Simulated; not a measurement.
# Rh3ZrAg4Na2, r2SCAN: a self-consistent calculation at fixed positions

Program: an electronic-structure code (development build), plane waves with its own PAW datasets. The cell is a stack of two films. It was generated, and needn't be a real material.

## Input

Lengths are in Å, energies in eV and positions fractional. Keys for the starting density, mixing and convergence are left out.

```yaml
crystal:
  lattice:
    - [5.558566, 0.023848, 0.020408]
    - [2.799936, 4.989683, -0.024575]
    - [0.027476, -0.054069, 7.584706]
  atoms:
    - { symbol: Rh, position: [0.66965, 0.783223, 0.125441] }
    - { symbol: Rh, position: [0.238601, 0.269828, 0.142035] }
    - { symbol: Rh, position: [0.747574, 0.222668, 0.158098] }
    - { symbol: Zr, position: [0.245038, 0.75174, 0.156756] }
    - { symbol: Ag, position: [0.863623, 0.236701, 0.462857] }
    - { symbol: Ag, position: [0.417294, 0.157473, 0.444439] }
    - { symbol: Ag, position: [0.143689, 0.309634, 0.798054] }
    - { symbol: Ag, position: [0.909856, 0.635787, 0.432145] }
    - { symbol: Na, position: [0.452326, 0.615195, 0.702599] }
    - { symbol: Na, position: [0.748967, 0.031007, 0.853017] }
kpoints:
  mp_grid: { grid: [4, 4, 3], shift: [0.5, 0.5, 0.5] }
magnetization:
  spin_polarized: false
scf:
  occupations: { method: gaussian, width: 0.0346 }
  lower_state_search: "off"
hamiltonian:
  pseudopotentials: { kind: paw }
  xc: r2scan
basis:
  ecutwfc: 500
```

## Result

- Free energy: -56831.2620 eV per cell, -5683.1262 eV per atom (its zero depends on the PAW datasets)
- Energy extrapolated to zero smearing: -56831.2596 eV per cell
- Valence electrons: 157
- k-points at the start of the run: 24
- Spin: not polarised

Electrons near each atom are the smooth valence density's integral over a sphere (radii in Å: Rh 1.40, Zr 1.40, Ag 1.40, Na 1.40). The spheres may overlap, only waves up to 11 Å⁻¹ are summed, and the values aren't ionic charges.

| Atom | Electrons |
|---|---|
| Rh 1 | 16.29 |
| Rh 2 | 16.31 |
| Rh 3 | 16.30 |
| Zr 4 | 9.95 |
| Ag 5 | 18.27 |
| Ag 6 | 18.16 |
| Ag 7 | 17.97 |
| Ag 8 | 18.18 |
| Na 9 | 8.24 |
| Na 10 | 8.44 |

Long-wave Fourier components of the smooth valence density, as its integral over the cell times exp(-iG·r), in electrons:

| h k l | d, Å | Re | Im |
|---|---|---|---|
| 0 0 1 | 7.584 | -6.68 | -31.2 |
| 0 1 0 | 4.977 | -0.81 | -34.4 |
| 1 1 0 | 4.871 | -28.8 | 1.53 |
| 1 0 0 | 4.835 | 6.84 | 9.38 |
| 0 1 -1 | 4.189 | 5.11 | 14.4 |
| 0 1 1 | 4.134 | 8.07 | 1.36 |
| 1 0 1 | 4.102 | 5.43 | -4.23 |
| 1 1 -1 | 4.099 | -0.56 | -1.84 |
| 1 1 1 | 4.097 | 6.09 | 4.73 |
| 1 0 -1 | 4.053 | -21.3 | -9.83 |
| 0 0 2 | 3.792 | 3.19 | -5.40 |
| 0 1 -2 | 3.037 | -5.15 | -4.94 |
| 1 0 2 | 3.003 | 0.65 | 33.5 |
| 0 1 2 | 2.996 | 18.0 | -0.12 |

This state isn't known to be the ground state.
